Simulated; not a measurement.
# Cu2Al2O4, PBE +U: a self-consistent calculation at fixed positions

Program: an electronic-structure code (development build), plane waves with its own PAW datasets. The cell matches entry 9008313 of the Crystallography Open Database, at 1.045 times its volume per atom.

## Input

Lengths are in Å, energies in eV and positions fractional. Keys for the starting density, mixing and convergence are left out.

```yaml
crystal:
  lattice:
    - [2.89998367, 0.0, 0.0]
    - [-1.44999184, 2.51145892, 0.0]
    - [0.0, 0.0, 11.4588928]
  atoms:
    - { symbol: Cu, position: [0.33333, 0.66667, 0.25] }
    - { symbol: Cu, position: [0.66666, 0.33333, 0.75] }
    - { symbol: Al, position: [0.0, 0.0, 0.0] }
    - { symbol: Al, position: [0.0, 0.0, 0.5] }
    - { symbol: O, position: [0.33333, 0.66667, 0.0859] }
    - { symbol: O, position: [0.66666, 0.33333, 0.5859] }
    - { symbol: O, position: [0.33333, 0.66667, 0.4141] }
    - { symbol: O, position: [0.66667, 0.33334, 0.9141] }
kpoints:
  mp_grid: { grid: [7, 7, 2], shift: [0.0, 0.0, 0.5] }
magnetization:
  spin_polarized: false
scf:
  occupations: { method: fermi_dirac, width: 0.0405 }
hamiltonian:
  pseudopotentials: { kind: paw }
  xc: pbe
  hubbard: { projectors: atomic, sites: [{ species: Cu, l: d, u_eff: 5.85 }] }
basis:
  ecutwfc: 420
```

## Result

- Free energy: -16600.4998 eV per cell, -2075.0625 eV per atom (its zero depends on the PAW datasets)
- Energy extrapolated to zero smearing: -16600.4998 eV per cell
- Valence electrons: 68
- k-points at the start of the run: 8
- Spin: not polarised

Electrons near each atom are the smooth valence density's integral over a sphere (radii in Å: Cu 1.40, Al 1.40, O 0.95). The spheres may overlap, only waves up to 11 Å⁻¹ are summed, and the values aren't ionic charges.

| Atom | Electrons |
|---|---|
| Cu 1 | 18.87 |
| Cu 2 | 18.87 |
| Al 3 | 3.54 |
| Al 4 | 3.54 |
| O 5 | 5.83 |
| O 6 | 5.83 |
| O 7 | 5.83 |
| O 8 | 5.83 |

Eigenvalues of the Hubbard occupation matrices (for one spin):

- Cu 1 3d: 0.93 1.00 1.00 1.00 1.00
- Cu 2 3d: 0.93 1.00 1.00 1.00 1.00

Long-wave Fourier components of the smooth valence density, as its integral over the cell times exp(-iG·r), in electrons:

| h k l | d, Å | Re | Im |
|---|---|---|---|
| 0 0 2 | 5.729 | -20.7 | 0.00 |
| 0 0 4 | 2.865 | 19.7 | 0.00 |
| 0 1 0 | 2.511 | -20.9 | 0.00 |
| 1 0 0 | 2.511 | -20.9 | 0.00 |
| 1 -1 0 | 2.511 | -20.9 | 0.00 |
| 0 1 1 | 2.453 | 29.6 | 0.00 |
| 0 1 -1 | 2.453 | -29.6 | 0.00 |
| 1 0 1 | 2.453 | -29.6 | 0.00 |
| 1 0 -1 | 2.453 | 29.6 | 0.00 |
| 1 -1 1 | 2.453 | 29.6 | 0.00 |
| 1 -1 -1 | 2.453 | -29.6 | 0.00 |
| 0 1 2 | 2.300 | 9.27 | 0.00 |
| 0 1 -2 | 2.300 | 9.27 | 0.00 |
| 1 0 2 | 2.300 | 9.27 | 0.00 |

This state isn't known to be the ground state.
